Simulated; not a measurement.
# Si16Y8, a composed functional: a self-consistent calculation at fixed positions

Program: an electronic-structure code (development build), plane waves with its own PAW datasets. The cell is disordered. It was generated, and needn't be a real material.

## Input

Lengths are in Å, energies in eV and positions fractional. Keys for the starting density, mixing and convergence are left out.

```yaml
crystal:
  lattice:
    - [7.129698, 2.022698, 0.535498]
    - [-0.696059, 7.299491, -1.427424]
    - [-1.105641, 0.009087, 8.009346]
  atoms:
    - { symbol: Si, position: [0.860234, 0.912006, 0.879105] }
    - { symbol: Si, position: [0.182134, 0.552633, 0.916208] }
    - { symbol: Si, position: [0.326344, 0.380035, 0.687592] }
    - { symbol: Si, position: [0.925636, 0.574099, 0.748715] }
    - { symbol: Si, position: [0.187166, 0.03539, 0.66433] }
    - { symbol: Si, position: [0.468789, 0.351726, 0.306333] }
    - { symbol: Si, position: [0.339368, 0.012772, 0.911194] }
    - { symbol: Si, position: [0.630095, 0.470619, 0.133006] }
    - { symbol: Si, position: [0.974374, 0.843654, 0.620244] }
    - { symbol: Si, position: [0.141355, 0.870651, 0.405473] }
    - { symbol: Si, position: [0.386208, 0.659022, 0.324872] }
    - { symbol: Si, position: [0.601806, 0.109205, 0.02324] }
    - { symbol: Si, position: [0.572252, 0.333848, 0.864175] }
    - { symbol: Si, position: [0.14265, 0.860128, 0.017211] }
    - { symbol: Si, position: [0.421487, 0.802444, 0.610927] }
    - { symbol: Si, position: [0.208959, 0.612082, 0.545843] }
    - { symbol: "Y", position: [0.63955, 0.062919, 0.588361] }
    - { symbol: "Y", position: [0.946177, 0.256849, 0.885151] }
    - { symbol: "Y", position: [0.594706, 0.700579, 0.897] }
    - { symbol: "Y", position: [0.733919, 0.626544, 0.455995] }
    - { symbol: "Y", position: [0.967251, 0.227899, 0.453506] }
    - { symbol: "Y", position: [0.084487, 0.497405, 0.223721] }
    - { symbol: "Y", position: [0.829374, 0.886893, 0.208357] }
    - { symbol: "Y", position: [0.395311, 0.999071, 0.246314] }
kpoints:
  mp_grid: { grid: [3, 3, 3], shift: [0.0, 0.0, 0.5] }
magnetization:
  spin_polarized: false
scf:
  occupations: { method: fermi_dirac }
  lower_state_search: "off"
hamiltonian:
  pseudopotentials: { kind: paw }
  xc: { exchange: r2scan, correlation: pbe }
basis:
  ecutwfc: 500
```

## Result

- Free energy: -41092.6645 eV per cell, -1712.1944 eV per atom (its zero depends on the PAW datasets)
- Energy extrapolated to zero smearing: -41092.4459 eV per cell
- Valence electrons: 152
- k-points at the start of the run: 14
- Spin: not polarised

Electrons near each atom are the smooth valence density's integral over a sphere (radii in Å: Si 1.40, Y 1.40). The spheres may overlap, only waves up to 11 Å⁻¹ are summed, and the values aren't ionic charges.

| Atom | Electrons |
|---|---|
| Si 1 | 3.95 |
| Si 2 | 3.80 |
| Si 3 | 3.64 |
| Si 4 | 3.70 |
| Si 5 | 4.09 |
| Si 6 | 3.58 |
| Si 7 | 3.87 |
| Si 8 | 3.68 |
| Si 9 | 4.18 |
| Si 10 | 4.19 |
| Si 11 | 4.11 |
| Si 12 | 3.80 |
| Si 13 | 3.92 |
| Si 14 | 3.73 |
| Si 15 | 4.00 |
| Si 16 | 4.03 |
| Y 17 | 9.07 |
| Y 18 | 9.06 |
| Y 19 | 9.18 |
| Y 20 | 9.21 |
| Y 21 | 9.03 |
| Y 22 | 9.11 |
| Y 23 | 9.18 |
| Y 24 | 9.19 |

Long-wave Fourier components of the smooth valence density, as its integral over the cell times exp(-iG·r), in electrons:

| h k l | d, Å | Re | Im |
|---|---|---|---|
| 0 0 1 | 7.956 | -4.93 | -4.97 |
| 1 0 0 | 7.327 | 4.69 | 10.9 |
| 0 1 0 | 7.265 | 6.81 | 7.93 |
| 0 1 -1 | 5.880 | -7.33 | -0.25 |
| 1 1 0 | 5.613 | -9.44 | -5.80 |
| 1 0 -1 | 5.478 | 2.09 | 0.43 |
| 1 0 1 | 5.306 | -7.69 | -2.59 |
| 0 1 1 | 4.965 | 3.47 | 0.45 |
| 1 1 -1 | 4.961 | -5.15 | -7.46 |
| 1 -1 0 | 4.801 | -4.21 | 10.7 |
| 1 1 1 | 4.285 | 5.55 | 7.10 |
| 1 -1 1 | 4.285 | -3.50 | 2.50 |
| 0 0 2 | 3.978 | -0.91 | 9.84 |
| 1 -1 -1 | 3.955 | 6.10 | -1.24 |

This state isn't known to be the ground state.
